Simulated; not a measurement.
# Ca7Hg2Tl3, r2SCAN: a self-consistent calculation at fixed positions

Program: an electronic-structure code (development build), plane waves with its own PAW datasets. The cell is a known structure type with other elements put in, at an estimated volume. It was generated, and needn't be a real material.

## Input

Lengths are in Å, energies in eV and positions fractional. Keys for the starting density, mixing and convergence are left out.

```yaml
crystal:
  lattice:
    - [5.155752, 0.0, 0.0]
    - [2.577876, -13.026323, 0.0]
    - [0.0, 0.0, -5.134708]
  atoms:
    - { symbol: Ca, position: [0.0, 0.0, 0.0] }
    - { symbol: Hg, position: [0.1027, 0.7946, 0.0] }
    - { symbol: Hg, position: [0.8973, 0.2054, 0.0] }
    - { symbol: Ca, position: [0.40004, 0.19992, 0.0] }
    - { symbol: Ca, position: [0.59996, 0.80008, 0.0] }
    - { symbol: Ca, position: [0.1982, 0.6036, 0.0] }
    - { symbol: Ca, position: [0.8018, 0.3964, 0.0] }
    - { symbol: Tl, position: [0.29317, 0.41366, 0.5] }
    - { symbol: Tl, position: [0.70683, 0.58634, 0.5] }
    - { symbol: Tl, position: [0.5, 0.0, 0.5] }
    - { symbol: Ca, position: [0.0998, 0.8004, 0.5] }
    - { symbol: Ca, position: [0.9002, 0.1996, 0.5] }
kpoints:
  mp_grid: { grid: [4, 2, 4], shift: [0.5, 0.0, 0.5] }
magnetization:
  spin_polarized: false
scf:
  occupations: { method: fermi_dirac, width: 0.0109 }
  lower_state_search: "off"
hamiltonian:
  pseudopotentials: { kind: paw }
  xc: r2scan
basis:
  ecutwfc: 500
```

## Result

- Free energy: -74780.4067 eV per cell, -6231.7006 eV per atom (its zero depends on the PAW datasets)
- Energy extrapolated to zero smearing: -74780.4059 eV per cell
- Valence electrons: 149
- k-points at the start of the run: 8
- Spin: not polarised

Electrons near each atom are the smooth valence density's integral over a sphere (radii in Å: Ca 1.40, Hg 1.40, Tl 1.40). The spheres may overlap, only waves up to 11 Å⁻¹ are summed, and the values aren't ionic charges.

| Atom | Electrons |
|---|---|
| Ca 1 | 8.57 |
| Hg 2 | 19.18 |
| Hg 3 | 19.18 |
| Ca 4 | 8.65 |
| Ca 5 | 8.65 |
| Ca 6 | 8.53 |
| Ca 7 | 8.53 |
| Tl 8 | 11.26 |
| Tl 9 | 11.26 |
| Tl 10 | 11.28 |
| Ca 11 | 8.66 |
| Ca 12 | 8.66 |

Long-wave Fourier components of the smooth valence density, as its integral over the cell times exp(-iG·r), in electrons:

| h k l | d, Å | Re | Im |
|---|---|---|---|
| 0 1 0 | 13.026 | 8.08 | 0.00 |
| 0 2 0 | 6.513 | -23.2 | 0.00 |
| 0 0 1 | 5.135 | 26.2 | 0.00 |
| 1 0 0 | 5.058 | 23.7 | 0.00 |
| 1 1 0 | 5.058 | 23.7 | 0.00 |
| 0 1 1 | 4.777 | 11.7 | 0.00 |
| 0 1 -1 | 4.777 | 11.7 | 0.00 |
| 1 2 0 | 4.433 | -11.7 | 0.00 |
| 1 -1 0 | 4.433 | -11.7 | 0.00 |
| 0 3 0 | 4.342 | -23.8 | 0.00 |
| 0 2 1 | 4.032 | -32.9 | 0.00 |
| 0 2 -1 | 4.032 | -32.9 | 0.00 |
| 1 3 0 | 3.665 | -34.3 | 0.00 |
| 1 -2 0 | 3.665 | -34.4 | 0.00 |

This state isn't known to be the ground state.
